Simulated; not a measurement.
# Yb2Ir4, a composed functional: a self-consistent calculation at fixed positions

Program: an electronic-structure code (development build), plane waves with its own PAW datasets. The cell is strained, with displaced atoms. It was generated, and needn't be a real material.

## Input

Lengths are in Å, energies in eV and positions fractional. Keys for the starting density, mixing and convergence are left out.

```yaml
crystal:
  lattice:
    - [0.067114, 3.758921, 3.757884]
    - [3.810375, 0.010815, 3.814183]
    - [3.807192, 3.812037, 0.013997]
  atoms:
    - { symbol: Yb, position: [0.022848, 0.015127, 0.952568] }
    - { symbol: Yb, position: [0.218779, 0.260614, 0.294169] }
    - { symbol: Ir, position: [0.607176, 0.650402, 0.645938] }
    - { symbol: Ir, position: [0.097474, 0.603895, 0.632735] }
    - { symbol: Ir, position: [0.658566, 0.604085, 0.115769] }
    - { symbol: Ir, position: [0.638266, 0.12495, 0.700962] }
kpoints:
  mp_grid: { grid: [4, 4, 4], shift: [0.0, 0.5, 0.5] }
magnetization:
  spin_polarized: false
scf:
  occupations: { method: fermi_dirac }
  lower_state_search: "off"
hamiltonian:
  pseudopotentials: { kind: paw }
  xc: { exchange: { rpw86: 0.66, pbe: 0.34 }, correlation: pbe }
basis:
  ecutwfc: 420
```

## Result

- Free energy: -75627.8283 eV per cell, -12604.6380 eV per atom (its zero depends on the PAW datasets)
- Energy extrapolated to zero smearing: -75627.6477 eV per cell
- Valence electrons: 116
- k-points at the start of the run: 32
- Spin: not polarised

Electrons near each atom are the smooth valence density's integral over a sphere (radii in Å: Yb 1.40, Ir 1.40). The spheres may overlap, only waves up to 11 Å⁻¹ are summed, and the values aren't ionic charges.

| Atom | Electrons |
|---|---|
| Yb 1 | 22.28 |
| Yb 2 | 22.20 |
| Ir 3 | 16.18 |
| Ir 4 | 16.22 |
| Ir 5 | 16.15 |
| Ir 6 | 16.14 |

Long-wave Fourier components of the smooth valence density, as its integral over the cell times exp(-iG·r), in electrons:

| h k l | d, Å | Re | Im |
|---|---|---|---|
| 1 1 1 | 4.398 | 4.46 | 4.80 |
| 0 1 0 | 4.381 | -0.94 | -4.21 |
| 0 0 1 | 4.376 | 2.45 | 10.7 |
| 1 0 0 | 4.295 | 8.18 | -0.52 |
| 1 0 1 | 3.780 | -6.46 | 5.97 |
| 1 1 0 | 3.778 | -4.51 | -7.33 |
| 0 1 1 | 3.774 | 1.54 | 8.99 |
| 1 2 1 | 2.696 | 31.3 | 8.25 |
| 1 1 2 | 2.694 | 24.0 | -4.33 |
| 0 1 -1 | 2.688 | 29.7 | -6.02 |
| 2 1 1 | 2.657 | 28.9 | -10.9 |
| 1 -1 0 | 2.648 | 28.7 | 3.02 |
| 1 0 -1 | 2.646 | 26.6 | 6.21 |
| 1 2 2 | 2.297 | 6.52 | -23.2 |

This state isn't known to be the ground state.
